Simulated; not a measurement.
# RbZn4As3, revPBE: a self-consistent calculation at fixed positions

Program: an electronic-structure code (development build), plane waves with its own PAW datasets. The cell is a known structure type with other elements put in, then strained and with its atoms displaced. It was generated, and needn't be a real material.

## Input

Lengths are in Å, energies in eV and positions fractional. Keys for the starting density, mixing and convergence are left out.

```yaml
crystal:
  lattice:
    - [4.233881, -0.009517, 0.12005]
    - [-0.009517, 4.173659, -0.058241]
    - [0.297781, -0.144464, 10.642527]
  atoms:
    - { symbol: Rb, position: [0.000253, 0.033701, 0.496179] }
    - { symbol: Zn, position: [0.047017, 0.602999, 0.172457] }
    - { symbol: Zn, position: [0.518125, 0.989527, 0.173286] }
    - { symbol: Zn, position: [0.018982, 0.486198, 0.820872] }
    - { symbol: Zn, position: [0.585368, 0.052091, 0.828271] }
    - { symbol: As, position: [0.492278, 0.495907, 0.288726] }
    - { symbol: As, position: [0.52618, 0.551926, 0.71286] }
    - { symbol: As, position: [0.99652, 0.949336, 0.002893] }
kpoints:
  mp_grid: { grid: [4, 4, 2], shift: [0.5, 0.0, 0.5] }
magnetization:
  spin_polarized: false
scf:
  occupations: { method: fermi_dirac }
  lower_state_search: "off"
hamiltonian:
  pseudopotentials: { kind: paw }
  xc: revpbe
basis:
  ecutwfc: 420
```

## Result

- Free energy: -31146.1042 eV per cell, -3893.2630 eV per atom (its zero depends on the PAW datasets)
- Energy extrapolated to zero smearing: -31146.0872 eV per cell
- Valence electrons: 102
- k-points at the start of the run: 16
- Spin: not polarised

Electrons near each atom are the smooth valence density's integral over a sphere (radii in Å: Rb 1.40, Zn 1.40, As 1.40). The spheres may overlap, only waves up to 11 Å⁻¹ are summed, and the values aren't ionic charges.

| Atom | Electrons |
|---|---|
| Rb 1 | 7.45 |
| Zn 2 | 11.39 |
| Zn 3 | 11.36 |
| Zn 4 | 11.31 |
| Zn 5 | 11.29 |
| As 6 | 14.24 |
| As 7 | 14.22 |
| As 8 | 14.09 |

Long-wave Fourier components of the smooth valence density, as its integral over the cell times exp(-iG·r), in electrons:

| h k l | d, Å | Re | Im |
|---|---|---|---|
| 0 0 1 | 10.627 | 20.6 | -0.28 |
| 0 0 2 | 5.313 | -27.7 | -0.32 |
| 1 0 0 | 4.229 | -5.33 | 3.76 |
| 0 1 0 | 4.173 | -5.08 | 8.67 |
| 1 0 1 | 4.007 | 4.65 | 2.43 |
| 0 1 -1 | 3.921 | 7.09 | 7.30 |
| 1 0 -1 | 3.855 | 18.9 | -0.46 |
| 0 1 1 | 3.848 | 17.3 | 3.09 |
| 0 0 3 | 3.542 | -15.2 | -2.05 |
| 1 0 2 | 3.403 | 30.7 | -1.55 |
| 0 1 -2 | 3.326 | 23.5 | 0.19 |
| 0 1 2 | 3.239 | 42.1 | -3.59 |
| 1 0 -2 | 3.222 | 35.7 | -2.14 |
| 1 -1 0 | 2.975 | 1.16 | 1.85 |

This state isn't known to be the ground state.
